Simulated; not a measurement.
# SeS, r2SCAN: a self-consistent calculation at fixed positions

Program: an electronic-structure code (development build), plane waves with its own PAW datasets. The cell is a known structure type with other elements put in, at an estimated volume. It was generated, and needn't be a real material.

## Input

Lengths are in Å, energies in eV and positions fractional. Keys for the starting density, mixing and convergence are left out.

```yaml
crystal:
  lattice:
    - [0.0, 2.95362, 2.95362]
    - [2.95362, 0.0, 2.95362]
    - [2.95362, 2.95362, 0.0]
  atoms:
    - { symbol: Se, position: [0.0, 0.0, 0.0] }
    - { symbol: S, position: [0.25, 0.25, 0.25] }
kpoints:
  mp_grid: { grid: [5, 5, 5], shift: [0.0, 0.0, 0.0] }
magnetization:
  spin_polarized: false
scf:
  occupations: { method: fermi_dirac }
  lower_state_search: "off"
hamiltonian:
  pseudopotentials: { kind: paw }
  xc: r2scan
basis:
  ecutwfc: 500
```

## Result

- Free energy: -6382.1496 eV per cell, -3191.0748 eV per atom (its zero depends on the PAW datasets)
- Energy extrapolated to zero smearing: -6382.1176 eV per cell
- Valence electrons: 22
- k-points at the start of the run: 10
- Spin: not polarised

Electrons near each atom are the smooth valence density's integral over a sphere (radii in Å: Se 1.40, S 1.32). The spheres may overlap, only waves up to 11 Å⁻¹ are summed, and the values aren't ionic charges.

| Atom | Electrons |
|---|---|
| Se 1 | 14.76 |
| S 2 | 5.13 |

Long-wave Fourier components of the smooth valence density, as its integral over the cell times exp(-iG·r), in electrons:

| h k l | d, Å | Re | Im |
|---|---|---|---|
| 0 0 1 | 3.410 | 11.6 | -3.07 |
| 0 1 0 | 3.410 | 11.6 | -3.07 |
| 1 0 0 | 3.410 | 11.6 | -3.07 |
| 1 1 1 | 3.410 | 11.6 | 3.07 |
| 0 1 1 | 2.954 | 8.23 | 0.00 |
| 1 0 1 | 2.954 | 8.23 | 0.00 |
| 1 1 0 | 2.954 | 8.23 | 0.00 |
| 0 1 -1 | 2.088 | 9.07 | 0.00 |
| 1 0 -1 | 2.088 | 9.07 | 0.00 |
| 1 1 2 | 2.088 | 9.07 | 0.00 |
| 1 2 1 | 2.088 | 9.07 | 0.00 |
| 1 -1 0 | 2.088 | 9.07 | 0.00 |
| 2 1 1 | 2.088 | 9.07 | 0.00 |
| 0 1 2 | 1.781 | 6.89 | 0.38 |

This state isn't known to be the ground state.
